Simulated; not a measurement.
# Co2Sc2, a composed functional: a self-consistent calculation at fixed positions

Program: an electronic-structure code (development build), plane waves with its own PAW datasets. The cell is a known structure type with other elements put in, at an estimated volume. It was generated, and needn't be a real material.

## Input

Lengths are in Å, energies in eV and positions fractional. Keys for the starting density, mixing and convergence are left out.

```yaml
crystal:
  lattice:
    - [4.232337, 0.0, 0.0]
    - [0.0, 4.232337, 0.0]
    - [0.0, 0.0, 3.454]
  atoms:
    - { symbol: Co, position: [0.0, 0.5, 0.5] }
    - { symbol: Co, position: [0.5, 0.0, 0.5] }
    - { symbol: Sc, position: [0.0, 0.0, 0.0] }
    - { symbol: Sc, position: [0.5, 0.5, 0.0] }
kpoints:
  mp_grid: { grid: [4, 4, 5], shift: [0.0, 0.0, 0.0] }
magnetization:
  spin_polarized: false
scf:
  occupations: { method: gaussian, width: 0.1114 }
  lower_state_search: "off"
hamiltonian:
  pseudopotentials: { kind: paw }
  xc: { exchange: r2scan, correlation: pbe }
basis:
  ecutwfc: 500
```

## Result

- Free energy: -14543.1884 eV per cell, -3635.7971 eV per atom (its zero depends on the PAW datasets)
- Energy extrapolated to zero smearing: -14543.1773 eV per cell
- Valence electrons: 56
- k-points at the start of the run: 18
- Spin: not polarised

Electrons near each atom are the smooth valence density's integral over a sphere (radii in Å: Co 1.39, Sc 1.40). The spheres may overlap, only waves up to 11 Å⁻¹ are summed, and the values aren't ionic charges.

| Atom | Electrons |
|---|---|
| Co 1 | 16.62 |
| Co 2 | 16.62 |
| Sc 3 | 9.71 |
| Sc 4 | 9.71 |

Long-wave Fourier components of the smooth valence density, as the integral over the cell of the density times exp(-iG·r), in electrons:

| h k l | d, Å | Re | Im |
|---|---|---|---|
| 0 0 1 | 3.454 | -13.0 | 0.00 |
| 1 1 0 | 2.993 | -12.6 | 0.00 |
| 1 -1 0 | 2.993 | -12.6 | 0.00 |
| 1 1 1 | 2.262 | 30.5 | 0.00 |
| 1 1 -1 | 2.262 | 30.5 | 0.00 |
| 1 -1 1 | 2.262 | 30.5 | 0.00 |
| 1 -1 -1 | 2.262 | 30.5 | 0.00 |
| 0 2 0 | 2.116 | 28.8 | 0.00 |
| 2 0 0 | 2.116 | 28.8 | 0.00 |
| 0 2 1 | 1.804 | -10.3 | 0.00 |
| 0 2 -1 | 1.804 | -10.3 | 0.00 |
| 2 0 1 | 1.804 | -10.3 | 0.00 |
| 2 0 -1 | 1.804 | -10.3 | 0.00 |
| 0 0 2 | 1.727 | 23.1 | 0.00 |

This state isn't known to be the ground state. Spin polarisation was switched off, and a magnetic state may lie much lower.
